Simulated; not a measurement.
# Sn6Gd2, r2SCAN: a self-consistent calculation at fixed positions

Program: an electronic-structure code (development build), plane waves with its own PAW datasets. The cell is strained, with displaced atoms. It was generated, and needn't be a real material.

## Input

Lengths are in Å, energies in eV and positions fractional. Keys for the starting density, mixing and convergence are left out.

```yaml
crystal:
  lattice:
    - [-4.276708, 0.087034, 0.064888]
    - [0.088007, -4.29959, 0.033834]
    - [-0.208221, 2.065116, 10.509469]
  atoms:
    - { symbol: Sn, position: [0.503161, 0.895586, 0.810772] }
    - { symbol: Sn, position: [0.989094, 0.276809, 0.52819] }
    - { symbol: Gd, position: [0.486021, 0.773611, 0.549713], spin: 7.0 }
    - { symbol: Sn, position: [0.506915, 0.153531, 0.308057] }
    - { symbol: Gd, position: [0.011749, 0.005041, 0.998183], spin: 7.0 }
    - { symbol: Sn, position: [0.005263, 0.631799, 0.261715] }
    - { symbol: Sn, position: [0.490162, 0.541173, 0.083913] }
    - { symbol: Sn, position: [0.991434, 0.404228, 0.789799] }
kpoints:
  mp_grid: { grid: [4, 4, 2], shift: [0.5, 0.0, 0.5] }
magnetization:
  spin_polarized: true
scf:
  occupations: { method: fermi_dirac, width: 0.0309 }
hamiltonian:
  pseudopotentials: { kind: paw }
  xc: r2scan
basis:
  ecutwfc: 500
```

## Result

- Free energy: -54924.5945 eV per cell, -6865.5743 eV per atom (its zero depends on the PAW datasets)
- Energy extrapolated to zero smearing: -54924.5881 eV per cell
- Valence electrons: 120
- k-points at the start of the run: 16
- Spin: collinear
- Total spin moment of the cell: about 14.5 μB

Electrons near each atom are the smooth valence density's integral over a sphere (radii in Å: Sn 1.40, Gd 1.40). The spheres may overlap, only waves up to 11 Å⁻¹ are summed, and the values aren't ionic charges. The spin moments are the program's own, from other spheres that don't overlap.

| Atom | Electrons | Spin moment, μB |
|---|---|---|
| Sn 1 | 12.53 | 0.02 |
| Sn 2 | 12.51 | -0.02 |
| Gd 3 | 15.85 | 7.04 |
| Sn 4 | 12.28 | 0.00 |
| Gd 5 | 15.89 | 7.09 |
| Sn 6 | 12.35 | -0.01 |
| Sn 7 | 12.41 | 0.00 |
| Sn 8 | 12.36 | -0.01 |

Long-wave Fourier components of the smooth valence density, as the integral over the cell of the density times exp(-iG·r), in electrons:

| h k l | d, Å | Re | Im |
|---|---|---|---|
| 0 0 1 | 10.522 | 1.74 | 0.68 |
| 0 0 2 | 5.261 | 4.84 | 0.58 |
| 1 0 0 | 4.272 | 0.05 | -1.19 |
| 0 1 0 | 4.224 | 2.01 | 4.62 |
| 0 1 -1 | 4.196 | 5.17 | -3.38 |
| 1 0 1 | 4.002 | 7.07 | 1.75 |
| 1 0 -1 | 3.916 | 8.38 | -3.76 |
| 0 1 1 | 3.692 | 2.16 | 8.60 |
| 0 1 -2 | 3.637 | 2.61 | -10.8 |
| 0 0 3 | 3.507 | -7.79 | 8.10 |
| 1 0 2 | 3.368 | 1.23 | 3.16 |
| 1 0 -2 | 3.267 | 3.88 | -6.82 |
| 1 -1 1 | 3.066 | -4.76 | -17.5 |
| 1 -1 0 | 3.056 | -10.4 | 17.5 |

This state isn't known to be the ground state.
